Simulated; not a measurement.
# GeF4, PBE: a self-consistent calculation at fixed positions

Program: an electronic-structure code (development build), plane waves with its own PAW datasets. The cell is a known structure type with other elements put in, at an estimated volume. It was generated, and needn't be a real material.

## Input

Lengths are in Å, energies in eV and positions fractional. Keys for the starting density, mixing and convergence are left out.

```yaml
crystal:
  lattice:
    - [-2.706577, 2.706577, 2.706577]
    - [2.706577, -2.706577, 2.706577]
    - [2.706577, 2.706577, -2.706577]
  atoms:
    - { symbol: Ge, position: [0.0, 0.0, 0.0] }
    - { symbol: F, position: [0.344, 0.344, 0.344] }
    - { symbol: F, position: [0.656, 0.0, 0.0] }
    - { symbol: F, position: [0.0, 0.0, 0.656] }
    - { symbol: F, position: [0.0, 0.656, 0.0] }
kpoints:
  mp_grid: { grid: [5, 5, 5], shift: [0.0, 0.0, 0.0] }
magnetization:
  spin_polarized: false
scf:
  occupations: { method: gaussian, width: 0.1794 }
  lower_state_search: "off"
hamiltonian:
  pseudopotentials: { kind: paw }
  xc: pbe
basis:
  ecutwfc: 420
```

## Result

- Free energy: -7528.2490 eV per cell, -1505.6498 eV per atom (its zero depends on the PAW datasets)
- Energy extrapolated to zero smearing: -7528.2490 eV per cell
- Valence electrons: 42
- k-points at the start of the run: 10
- Spin: not polarised

Electrons near each atom are the smooth valence density's integral over a sphere (radii in Å: Ge 1.40, F 0.96). The spheres may overlap, only waves up to 11 Å⁻¹ are summed, and the values aren't ionic charges.

| Atom | Electrons |
|---|---|
| Ge 1 | 17.16 |
| F 2 | 6.84 |
| F 3 | 6.84 |
| F 4 | 6.84 |
| F 5 | 6.84 |

Long-wave Fourier components of the smooth valence density, as its integral over the cell times exp(-iG·r), in electrons:

| h k l | d, Å | Re | Im |
|---|---|---|---|
| 0 0 1 | 3.828 | 15.8 | 0.00 |
| 0 1 0 | 3.828 | 15.8 | 0.00 |
| 0 1 -1 | 3.828 | 15.8 | 0.00 |
| 1 0 0 | 3.828 | 15.8 | 0.00 |
| 1 0 -1 | 3.828 | 15.8 | 0.00 |
| 1 -1 0 | 3.828 | 15.8 | 0.00 |
| 1 1 -1 | 2.707 | -2.44 | 0.00 |
| 1 -1 1 | 2.707 | -2.44 | 0.00 |
| 1 -1 -1 | 2.707 | -2.44 | 0.00 |
| 0 1 1 | 2.210 | 5.75 | 11.5 |
| 0 1 -2 | 2.210 | 5.75 | 11.5 |
| 0 2 -1 | 2.210 | 5.75 | -11.5 |
| 1 0 1 | 2.210 | 5.75 | 11.5 |
| 1 0 -2 | 2.210 | 5.75 | 11.5 |

This state isn't known to be the ground state.
